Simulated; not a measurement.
# Te6Rb4, r2SCAN with spin-orbit coupling: a self-consistent calculation at fixed positions

Program: an electronic-structure code (development build), plane waves with its own PAW datasets. The cell is a known structure type with other elements put in, at an estimated volume. It was generated, and needn't be a real material.

## Input

Lengths are in Å, energies in eV and positions fractional. Keys for the starting density, mixing and convergence are left out.

```yaml
crystal:
  lattice:
    - [4.079169, 5.633086, 0.0]
    - [4.079169, -5.633086, 0.0]
    - [0.0, 0.0, -8.436327]
  atoms:
    - { symbol: Te, position: [0.0629, 0.3855, 0.1508] }
    - { symbol: Te, position: [0.9371, 0.6145, 0.6508] }
    - { symbol: Te, position: [0.6145, 0.9371, 0.1508] }
    - { symbol: Te, position: [0.3855, 0.0629, 0.6508] }
    - { symbol: Rb, position: [0.57, 0.43, 0.3167] }
    - { symbol: Rb, position: [0.43, 0.57, 0.8167] }
    - { symbol: Rb, position: [0.1049, 0.8951, 0.0391] }
    - { symbol: Rb, position: [0.8951, 0.1049, 0.5391] }
    - { symbol: Te, position: [0.7947, 0.2053, 0.0] }
    - { symbol: Te, position: [0.2053, 0.7947, 0.5] }
kpoints:
  mp_grid: { grid: [3, 3, 2], shift: [0.5, 0.5, 0.0] }
magnetization:
  noncollinear: true
  spin_orbit: true
scf:
  occupations: { method: fermi_dirac }
hamiltonian:
  pseudopotentials: { kind: paw_fr }
  xc: r2scan
basis:
  ecutwfc: 500
```

## Result

- Free energy: -54997.3349 eV per cell, -5499.7335 eV per atom (its zero depends on the PAW datasets)
- Energy extrapolated to zero smearing: -54997.3348 eV per cell
- Valence electrons: 132
- k-points at the start of the run: 8
- Spin: spinor wavefunctions, with every site's spin moment under 0.01 μB

Electrons near each atom are the smooth valence density's integral over a sphere (radii in Å: Te 1.40, Rb 1.40). The spheres may overlap, only waves up to 11 Å⁻¹ are summed, and the values aren't ionic charges.

| Atom | Electrons |
|---|---|
| Te 1 | 14.49 |
| Te 2 | 14.49 |
| Te 3 | 14.49 |
| Te 4 | 14.49 |
| Rb 5 | 7.46 |
| Rb 6 | 7.46 |
| Rb 7 | 7.48 |
| Rb 8 | 7.48 |
| Te 9 | 14.73 |
| Te 10 | 14.73 |

Long-wave Fourier components of the smooth valence density, as the integral over the cell of the density times exp(-iG·r), in electrons:

| h k l | d, Å | Re | Im |
|---|---|---|---|
| 0 1 0 | 6.608 | 11.0 | 0.00 |
| 1 0 0 | 6.608 | 11.0 | 0.00 |
| 1 -1 0 | 5.633 | -34.5 | 0.00 |
| 0 1 1 | 5.202 | -8.94 | -19.1 |
| 0 1 -1 | 5.202 | 8.94 | -19.1 |
| 1 0 1 | 5.202 | 8.94 | 19.1 |
| 1 0 -1 | 5.202 | -8.94 | 19.1 |
| 1 -1 1 | 4.685 | 25.0 | 32.0 |
| 1 -1 -1 | 4.685 | -25.0 | 32.0 |
| 0 0 2 | 4.218 | 10.9 | -42.3 |
| 1 1 0 | 4.079 | 1.15 | 0.00 |
| 0 1 2 | 3.555 | 17.7 | -13.8 |
| 0 1 -2 | 3.555 | 17.7 | 13.8 |
| 1 0 2 | 3.555 | 17.7 | -13.8 |

This state isn't known to be the ground state.
